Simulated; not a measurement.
# Nd4Sb4Au4, a composed functional: a self-consistent calculation at fixed positions

Program: an electronic-structure code (development build), plane waves with its own PAW datasets. The cell is strained, with displaced atoms. It was generated, and needn't be a real material.

## Input

Lengths are in Å, energies in eV and positions fractional. Keys for the starting density, mixing and convergence are left out.

```yaml
crystal:
  lattice:
    - [2.39135, 4.031085, 0.039762]
    - [-4.789337, 0.003826, 0.099353]
    - [-0.35744, 0.371549, 16.9583]
  atoms:
    - { symbol: Nd, position: [0.004318, 0.99539, 0.006798] }
    - { symbol: Nd, position: [0.976024, 0.958212, 0.504469] }
    - { symbol: Sb, position: [0.631145, 0.317063, 0.104942] }
    - { symbol: Sb, position: [0.353199, 0.668926, 0.619957] }
    - { symbol: Sb, position: [0.668151, 0.324326, 0.390079] }
    - { symbol: Sb, position: [0.346315, 0.692018, 0.89477] }
    - { symbol: Au, position: [0.64594, 0.365691, 0.654095] }
    - { symbol: Au, position: [0.316367, 0.651227, 0.161524] }
    - { symbol: Au, position: [0.659279, 0.336501, 0.842037] }
    - { symbol: Au, position: [0.32786, 0.680142, 0.343242] }
    - { symbol: Nd, position: [0.987909, 0.004343, 0.249043] }
    - { symbol: Nd, position: [0.049767, 0.970905, 0.742371] }
kpoints:
  mp_grid: { grid: [5, 5, 1], shift: [0.0, 0.0, 0.5] }
magnetization:
  spin_polarized: false
scf:
  occupations: { method: fermi_dirac }
  lower_state_search: standard
hamiltonian:
  pseudopotentials: { kind: paw }
  xc: { exchange: r2scan, correlation: pbe }
basis:
  ecutwfc: 500
```

## Result

- Free energy: -108017.6598 eV per cell, -9001.4717 eV per atom (its zero depends on the PAW datasets)
- Energy extrapolated to zero smearing: -108016.8959 eV per cell
- Valence electrons: 192
- k-points at the start of the run: 13
- Spin: not polarised

Electrons near each atom are the smooth valence density's integral over a sphere (radii in Å: Nd 1.40, Sb 1.40, Au 1.40). The spheres may overlap, only waves up to 11 Å⁻¹ are summed, and the values aren't ionic charges.

| Atom | Electrons |
|---|---|
| Nd 1 | 11.46 |
| Nd 2 | 11.44 |
| Sb 3 | 13.20 |
| Sb 4 | 13.29 |
| Sb 5 | 13.17 |
| Sb 6 | 13.15 |
| Au 7 | 18.01 |
| Au 8 | 17.88 |
| Au 9 | 17.86 |
| Au 10 | 17.88 |
| Nd 11 | 11.45 |
| Nd 12 | 11.51 |

Long-wave Fourier components of the smooth valence density, as its integral over the cell times exp(-iG·r), in electrons:

| h k l | d, Å | Re | Im |
|---|---|---|---|
| 0 0 1 | 16.935 | -0.24 | 0.10 |
| 0 0 2 | 8.467 | -18.1 | -3.16 |
| 0 0 3 | 5.645 | 4.89 | 0.16 |
| 0 0 4 | 4.234 | -45.1 | 2.17 |
| 0 1 0 | 4.116 | -15.7 | 5.71 |
| 1 -1 0 | 4.115 | -12.2 | -8.17 |
| 0 1 1 | 4.054 | 14.4 | -5.44 |
| 1 0 0 | 4.030 | -20.5 | -3.49 |
| 1 -1 -1 | 4.011 | -25.1 | -3.74 |
| 1 -1 1 | 3.986 | 21.7 | 5.04 |
| 1 0 1 | 3.960 | -16.2 | -6.91 |
| 0 1 -1 | 3.947 | -11.6 | -0.69 |
| 1 0 -1 | 3.882 | 14.7 | 1.09 |
| 0 1 2 | 3.790 | 8.32 | 1.32 |

This state isn't known to be the ground state.
